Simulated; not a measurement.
# Sb2Ho, PBE: a self-consistent calculation at fixed positions

Program: an electronic-structure code (development build), plane waves with its own PAW datasets. The cell is a known structure type with other elements put in, then strained and with its atoms displaced. It was generated, and needn't be a real material.

## Input

Lengths are in Å, energies in eV and positions fractional. Keys for the starting density, mixing and convergence are left out.

```yaml
crystal:
  lattice:
    - [2.181998, 3.765276, -0.005015]
    - [-2.182346, 3.765477, -0.002737]
    - [-0.002453, -0.004817, 4.686961]
  atoms:
    - { symbol: Sb, position: [0.434402, 0.306855, 0.535837] }
    - { symbol: Sb, position: [0.629995, 0.704591, 0.49675] }
    - { symbol: Ho, position: [0.079567, 0.006174, 0.993126] }
kpoints:
  mp_grid: { grid: [5, 5, 4], shift: [0.0, 0.0, 0.5] }
magnetization:
  spin_polarized: false
scf:
  occupations: { method: fermi_dirac }
  lower_state_search: "off"
hamiltonian:
  pseudopotentials: { kind: paw }
  xc: pbe
basis:
  ecutwfc: 420
```

## Result

- Free energy: -24282.8172 eV per cell, -8094.2724 eV per atom (its zero depends on the PAW datasets)
- Energy extrapolated to zero smearing: -24282.4857 eV per cell
- Valence electrons: 51
- k-points at the start of the run: 50
- Spin: not polarised

Electrons near each atom are the smooth valence density's integral over a sphere (radii in Å: Sb 1.40, Ho 1.40). The spheres may overlap, only waves up to 11 Å⁻¹ are summed, and the values aren't ionic charges.

| Atom | Electrons |
|---|---|
| Sb 1 | 13.76 |
| Sb 2 | 13.78 |
| Ho 3 | 18.96 |

Long-wave Fourier components of the smooth valence density, as its integral over the cell times exp(-iG·r), in electrons:

| h k l | d, Å | Re | Im |
|---|---|---|---|
| 0 0 1 | 4.687 | -6.19 | 3.14 |
| 0 1 0 | 3.776 | 8.89 | -0.36 |
| 1 0 0 | 3.776 | -3.22 | -4.03 |
| 1 1 0 | 3.765 | 7.41 | -6.56 |
| 1 0 -1 | 2.943 | 24.4 | -8.26 |
| 0 1 -1 | 2.941 | 16.8 | -0.89 |
| 0 1 1 | 2.940 | 20.9 | -0.96 |
| 1 1 -1 | 2.938 | 18.2 | -8.35 |
| 1 0 1 | 2.938 | 26.7 | -10.5 |
| 1 1 1 | 2.933 | 14.5 | -7.34 |
| 0 0 2 | 2.344 | 24.4 | -1.78 |
| 1 -1 0 | 2.182 | 19.7 | -6.39 |
| 1 2 0 | 2.176 | 21.3 | -9.23 |
| 2 1 0 | 2.176 | 14.5 | -13.3 |

This state isn't known to be the ground state.
